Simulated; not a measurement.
# S8PbMo6, PBE: a self-consistent calculation at fixed positions

Program: an electronic-structure code (development build), plane waves with its own PAW datasets. The cell is disordered. It was generated, and needn't be a real material.

## Input

Lengths are in Å, energies in eV and positions fractional. Keys for the starting density, mixing and convergence are left out.

```yaml
crystal:
  lattice:
    - [6.793251, 0.464904, -0.099254]
    - [-0.184232, 7.283597, 1.072305]
    - [0.607981, 0.906499, 6.249626]
  atoms:
    - { symbol: S, position: [0.987701, 0.310038, 0.238711] }
    - { symbol: S, position: [0.976257, 0.855454, 0.367088] }
    - { symbol: S, position: [0.10998, 0.785117, 0.032297] }
    - { symbol: S, position: [0.818716, 0.308025, 0.918061] }
    - { symbol: S, position: [0.568662, 0.316211, 0.212427] }
    - { symbol: S, position: [0.118246, 0.367118, 0.677363] }
    - { symbol: S, position: [0.959224, 0.678047, 0.760086] }
    - { symbol: S, position: [0.381663, 0.55853, 0.923516] }
    - { symbol: Pb, position: [0.483064, 0.220144, 0.689045] }
    - { symbol: Mo, position: [0.353792, 0.593929, 0.346738] }
    - { symbol: Mo, position: [0.902213, 0.070924, 0.652306] }
    - { symbol: Mo, position: [0.693703, 0.833364, 0.076076] }
    - { symbol: Mo, position: [0.781866, 0.517351, 0.486843] }
    - { symbol: Mo, position: [0.301276, 0.059401, 0.15194] }
    - { symbol: Mo, position: [0.553449, 0.87213, 0.536955] }
kpoints:
  mp_grid: { grid: [3, 3, 3], shift: [0.5, 0.5, 0.0] }
magnetization:
  spin_polarized: false
scf:
  occupations: { method: fermi_dirac }
  lower_state_search: "off"
hamiltonian:
  pseudopotentials: { kind: paw }
  xc: pbe
basis:
  ecutwfc: 420
```

## Result

- Free energy: -48845.4778 eV per cell, -3256.3652 eV per atom (its zero depends on the PAW datasets)
- Energy extrapolated to zero smearing: -48845.1874 eV per cell
- Valence electrons: 146
- k-points at the start of the run: 14
- Spin: not polarised

Electrons near each atom are the smooth valence density's integral over a sphere (radii in Å: S 1.32, Pb 1.40, Mo 1.40). The spheres may overlap, only waves up to 11 Å⁻¹ are summed, and the values aren't ionic charges.

| Atom | Electrons |
|---|---|
| S 1 | 5.17 |
| S 2 | 5.27 |
| S 3 | 5.25 |
| S 4 | 5.26 |
| S 5 | 5.17 |
| S 6 | 5.32 |
| S 7 | 5.22 |
| S 8 | 5.06 |
| Pb 9 | 12.10 |
| Mo 10 | 12.23 |
| Mo 11 | 12.27 |
| Mo 12 | 12.17 |
| Mo 13 | 12.30 |
| Mo 14 | 12.18 |
| Mo 15 | 12.17 |

Long-wave Fourier components of the smooth valence density, as its integral over the cell times exp(-iG·r), in electrons:

| h k l | d, Å | Re | Im |
|---|---|---|---|
| 0 1 0 | 7.064 | 5.14 | 3.46 |
| 1 0 0 | 6.781 | -10.4 | 11.0 |
| 0 0 1 | 6.065 | -14.2 | -2.91 |
| 0 1 1 | 5.411 | 22.2 | 3.82 |
| 1 1 0 | 4.930 | -5.43 | 0.25 |
| 1 -1 0 | 4.854 | 3.01 | 3.35 |
| 1 0 1 | 4.720 | -9.16 | -2.79 |
| 1 1 1 | 4.419 | -14.7 | 3.35 |
| 1 0 -1 | 4.345 | 13.7 | -15.9 |
| 0 1 -1 | 4.072 | -5.45 | -2.44 |
| 1 -1 -1 | 4.063 | 3.97 | -2.57 |
| 1 -1 1 | 3.566 | 1.05 | -8.01 |
| 0 2 0 | 3.532 | 0.81 | 0.07 |
| 0 2 1 | 3.509 | -8.32 | -1.56 |

This state isn't known to be the ground state.
